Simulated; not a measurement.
# Li9In4, RPBE: a self-consistent calculation at fixed positions

Program: an electronic-structure code (development build), plane waves with its own PAW datasets. The cell is a known structure type with other elements put in, then strained and with its atoms displaced. It was generated, and needn't be a real material.

## Input

Lengths are in Å, energies in eV and positions fractional. Keys for the starting density, mixing and convergence are left out.

```yaml
crystal:
  lattice:
    - [-0.006839, 4.924459, 0.001198]
    - [-8.701146, -2.448798, 5.676446]
    - [1.81062, -0.001127, 5.679724]
  atoms:
    - { symbol: Li, position: [0.72852, 0.528364, 0.879499] }
    - { symbol: Li, position: [0.289341, 0.470471, 0.145524] }
    - { symbol: In, position: [0.845498, 0.690264, 0.189386] }
    - { symbol: In, position: [0.111514, 0.320249, 0.731325] }
    - { symbol: Li, position: [0.936548, 0.8499, 0.614005] }
    - { symbol: Li, position: [0.089176, 0.158747, 0.417799] }
    - { symbol: Li, position: [0.478586, 0.056845, 0.68914] }
    - { symbol: Li, position: [0.454388, 0.94107, 0.262893] }
    - { symbol: In, position: [0.558306, 0.235761, 0.089964] }
    - { symbol: In, position: [0.365972, 0.8022, 0.949064] }
    - { symbol: Li, position: [0.655466, 0.365909, 0.48723] }
    - { symbol: Li, position: [0.343952, 0.624214, 0.551061] }
    - { symbol: Li, position: [0.948372, 0.001295, 0.976146] }
kpoints:
  mp_grid: { grid: [4, 2, 3], shift: [0.0, 0.5, 0.0] }
magnetization:
  spin_polarized: false
scf:
  occupations: { method: gaussian, width: 0.0462 }
  lower_state_search: "off"
hamiltonian:
  pseudopotentials: { kind: paw }
  xc: rpbe
basis:
  ecutwfc: 420
```

## Result

- Free energy: -24276.0319 eV per cell, -1867.3871 eV per atom (its zero depends on the PAW datasets)
- Energy extrapolated to zero smearing: -24276.0292 eV per cell
- Valence electrons: 79
- k-points at the start of the run: 12
- Spin: not polarised

Electrons near each atom are the smooth valence density's integral over a sphere (radii in Å: Li 1.40, In 1.40). The spheres may overlap, only waves up to 11 Å⁻¹ are summed, and the values aren't ionic charges.

| Atom | Electrons |
|---|---|
| Li 1 | 2.51 |
| Li 2 | 2.46 |
| In 3 | 11.41 |
| In 4 | 11.38 |
| Li 5 | 2.45 |
| Li 6 | 2.54 |
| Li 7 | 2.55 |
| Li 8 | 2.55 |
| In 9 | 11.36 |
| In 10 | 11.47 |
| Li 11 | 2.55 |
| Li 12 | 2.42 |
| Li 13 | 2.47 |

Long-wave Fourier components of the smooth valence density, as its integral over the cell times exp(-iG·r), in electrons:

| h k l | d, Å | Re | Im |
|---|---|---|---|
| 0 1 0 | 10.018 | -2.84 | -0.52 |
| 0 0 1 | 5.747 | 18.2 | -0.78 |
| 0 1 1 | 5.679 | 10.6 | 6.40 |
| 0 2 0 | 5.009 | -24.4 | 5.60 |
| 1 0 0 | 4.785 | -4.51 | -2.64 |
| 1 -1 0 | 4.779 | -2.98 | -4.26 |
| 0 1 -1 | 4.495 | -5.19 | 5.73 |
| 0 2 1 | 4.400 | -25.8 | 4.52 |
| 1 1 0 | 3.969 | -7.46 | -1.11 |
| 1 -2 0 | 3.958 | -9.07 | 0.75 |
| 1 -1 -1 | 3.797 | 8.99 | -4.05 |
| 1 0 1 | 3.796 | 2.65 | 6.58 |
| 1 0 -1 | 3.569 | -22.0 | -4.15 |
| 1 -1 1 | 3.563 | -23.8 | -8.42 |

This state isn't known to be the ground state.
